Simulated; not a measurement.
# ScHg, r2SCAN: a self-consistent calculation at fixed positions

Program: an electronic-structure code (development build), plane waves with its own PAW datasets. The cell matches entry 1522352 of the Crystallography Open Database, at 1.017 times its volume per atom.

## Input

Lengths are in Å, energies in eV and positions fractional. Keys for the starting density, mixing and convergence are left out.

```yaml
crystal:
  lattice:
    - [3.49994037, 0.0, 0.0]
    - [0.0, 3.49994037, 0.0]
    - [0.0, 0.0, 3.49994037]
  atoms:
    - { symbol: Sc, position: [0.5, 0.5, 0.5] }
    - { symbol: Hg, position: [0.0, 0.0, 0.0] }
kpoints:
  mp_grid: { grid: [5, 5, 5], shift: [0.5, 0.5, 0.5] }
magnetization:
  spin_polarized: false
scf:
  occupations: { method: fermi_dirac }
  lower_state_search: "off"
hamiltonian:
  pseudopotentials: { kind: paw }
  xc: r2scan
basis:
  ecutwfc: 500
```

## Result

- Free energy: -15969.4576 eV per cell, -7984.7288 eV per atom (its zero depends on the PAW datasets)
- Energy extrapolated to zero smearing: -15969.4369 eV per cell
- Valence electrons: 31
- k-points at the start of the run: 10
- Spin: not polarised

Electrons near each atom are the smooth valence density's integral over a sphere (radii in Å: Sc 1.40, Hg 1.40). The spheres may overlap, only waves up to 11 Å⁻¹ are summed, and the values aren't ionic charges.

| Atom | Electrons |
|---|---|
| Sc 1 | 9.39 |
| Hg 2 | 18.77 |

Long-wave Fourier components of the smooth valence density, as its integral over the cell times exp(-iG·r), in electrons:

| h k l | d, Å | Re | Im |
|---|---|---|---|
| 0 0 1 | 3.500 | 7.02 | 0.00 |
| 0 1 0 | 3.500 | 7.02 | 0.00 |
| 1 0 0 | 3.500 | 7.02 | 0.00 |
| 0 1 1 | 2.475 | 15.5 | 0.00 |
| 0 1 -1 | 2.475 | 15.5 | 0.00 |
| 1 0 1 | 2.475 | 15.5 | 0.00 |
| 1 0 -1 | 2.475 | 15.5 | 0.00 |
| 1 1 0 | 2.475 | 15.5 | 0.00 |
| 1 -1 0 | 2.475 | 15.5 | 0.00 |
| 1 1 1 | 2.021 | 3.60 | 0.00 |
| 1 1 -1 | 2.021 | 3.60 | 0.00 |
| 1 -1 1 | 2.021 | 3.60 | 0.00 |
| 1 -1 -1 | 2.021 | 3.60 | 0.00 |
| 0 0 2 | 1.750 | 9.37 | 0.00 |

This state isn't known to be the ground state.
